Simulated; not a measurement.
# SBeO4, r2SCAN: a self-consistent calculation at fixed positions

Program: an electronic-structure code (development build), plane waves with its own PAW datasets. The cell matches entry 1528540 of the Crystallography Open Database, at 1.028 times its volume per atom.

## Input

Lengths are in Å, energies in eV and positions fractional. Keys for the starting density, mixing and convergence are left out.

```yaml
crystal:
  lattice:
    - [0.0, 4.531137, 0.0]
    - [4.531137, 0.0, 0.0]
    - [2.265569, 2.265569, -3.481609]
  atoms:
    - { symbol: S, position: [0.0, 0.0, 0.0] }
    - { symbol: Be, position: [0.75, 0.25, 0.5] }
    - { symbol: O, position: [0.364, 0.002, 0.74] }
    - { symbol: O, position: [0.998, 0.104, 0.26] }
    - { symbol: O, position: [0.896, 0.258, 0.74] }
    - { symbol: O, position: [0.742, 0.636, 0.26] }
kpoints:
  mp_grid: { grid: [5, 5, 5], shift: [0.0, 0.0, 0.5] }
magnetization:
  spin_polarized: false
scf:
  occupations: { method: fermi_dirac }
  lower_state_search: "off"
hamiltonian:
  pseudopotentials: { kind: paw }
  xc: r2scan
basis:
  ecutwfc: 500
```

## Result

- Free energy: -3274.6443 eV per cell, -545.7741 eV per atom (its zero depends on the PAW datasets)
- Energy extrapolated to zero smearing: -3274.6443 eV per cell
- Valence electrons: 32
- k-points at the start of the run: 21
- Spin: not polarised

Electrons near each atom are the smooth valence density's integral over a sphere (radii in Å: S 1.32, Be 1.31, O 0.95). The spheres may overlap, only waves up to 11 Å⁻¹ are summed, and the values aren't ionic charges.

| Atom | Electrons |
|---|---|
| S 1 | 9.46 |
| Be 2 | 5.11 |
| O 3 | 6.00 |
| O 4 | 6.00 |
| O 5 | 6.00 |
| O 6 | 6.00 |

Long-wave Fourier components of the smooth valence density, as its integral over the cell times exp(-iG·r), in electrons:

| h k l | d, Å | Re | Im |
|---|---|---|---|
| 0 1 1 | 3.798 | 8.49 | 5.08 |
| 1 0 1 | 3.798 | 8.49 | -5.08 |
| 0 1 0 | 3.798 | 8.49 | -5.08 |
| 1 0 0 | 3.798 | 8.49 | 5.08 |
| 0 0 1 | 3.482 | 0.88 | 0.00 |
| 1 1 1 | 3.204 | 3.17 | 0.00 |
| 1 -1 0 | 3.204 | 3.17 | 0.00 |
| 1 1 2 | 2.358 | 1.41 | 10.7 |
| 1 -1 1 | 2.358 | 1.41 | -10.7 |
| 1 -1 -1 | 2.358 | 1.41 | 10.7 |
| 1 1 0 | 2.358 | 1.41 | -10.7 |
| 0 2 1 | 2.266 | -5.82 | 0.00 |
| 2 0 1 | 2.266 | -5.82 | 0.00 |
| 0 1 2 | 2.066 | -3.12 | 2.36 |

This state isn't known to be the ground state.
